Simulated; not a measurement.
# BaEr2NaO5, PBE: a self-consistent calculation at fixed positions

Program: an electronic-structure code (development build), plane waves with its own PAW datasets. The cell is a known structure type with other elements put in, then strained and with its atoms displaced. It was generated, and needn't be a real material.

## Input

Lengths are in Å, energies in eV and positions fractional. Keys for the starting density, mixing and convergence are left out.

```yaml
crystal:
  lattice:
    - [-0.046619, 6.167835, -0.031825]
    - [3.933491, -0.030169, 0.02827]
    - [1.900202, 3.10033, -5.979187]
  atoms:
    - { symbol: Ba, position: [0.984072, 0.010724, 0.014594] }
    - { symbol: Er, position: [0.717774, 0.195813, 0.605963] }
    - { symbol: Er, position: [0.282149, 0.786624, 0.400299] }
    - { symbol: Na, position: [0.509138, 0.506869, 0.991171] }
    - { symbol: O, position: [0.487177, 0.969354, 0.99507] }
    - { symbol: O, position: [0.096306, 0.34909, 0.295419] }
    - { symbol: O, position: [0.604509, 0.358326, 0.295116] }
    - { symbol: O, position: [0.856453, 0.650231, 0.700922] }
    - { symbol: O, position: [0.398118, 0.660927, 0.701135] }
kpoints:
  mp_grid: { grid: [4, 5, 3], shift: [0.5, 0.5, 0.0] }
magnetization:
  spin_polarized: false
scf:
  occupations: { method: fermi_dirac }
  lower_state_search: "off"
hamiltonian:
  pseudopotentials: { kind: paw }
  xc: pbe
basis:
  ecutwfc: 420
```

## Result

- Free energy: -34452.8008 eV per cell, -3828.0890 eV per atom (its zero depends on the PAW datasets)
- Energy extrapolated to zero smearing: -34452.1923 eV per cell
- Valence electrons: 93
- k-points at the start of the run: 30
- Spin: not polarised

Electrons near each atom are the smooth valence density's integral over a sphere (radii in Å: Ba 1.40, Er 1.40, Na 1.40, O 0.95). The spheres may overlap, only waves up to 11 Å⁻¹ are summed, and the values aren't ionic charges.

| Atom | Electrons |
|---|---|
| Ba 1 | 7.31 |
| Er 2 | 19.91 |
| Er 3 | 19.80 |
| Na 4 | 9.30 |
| O 5 | 5.61 |
| O 6 | 5.56 |
| O 7 | 5.51 |
| O 8 | 5.59 |
| O 9 | 5.49 |

Long-wave Fourier components of the smooth valence density, as its integral over the cell times exp(-iG·r), in electrons:

| h k l | d, Å | Re | Im |
|---|---|---|---|
| 0 0 1 | 5.977 | -16.3 | 0.47 |
| 1 0 1 | 5.504 | -23.5 | -1.81 |
| 1 0 0 | 5.458 | -15.3 | 1.99 |
| 0 1 0 | 3.752 | -0.21 | 1.83 |
| 0 1 1 | 3.720 | 1.51 | 0.90 |
| 1 0 2 | 3.362 | 20.8 | -2.81 |
| 1 -1 0 | 3.339 | -23.6 | 2.94 |
| 1 0 -1 | 3.331 | 16.2 | 2.42 |
| 1 1 1 | 3.293 | -22.9 | -2.93 |
| 2 0 1 | 3.083 | 25.6 | -2.40 |
| 0 0 2 | 2.988 | 7.52 | -0.24 |
| 1 -1 1 | 2.937 | 26.4 | 0.04 |
| 1 -1 -1 | 2.893 | 29.1 | -0.67 |
| 1 1 0 | 2.893 | 30.3 | -2.24 |

This state isn't known to be the ground state.
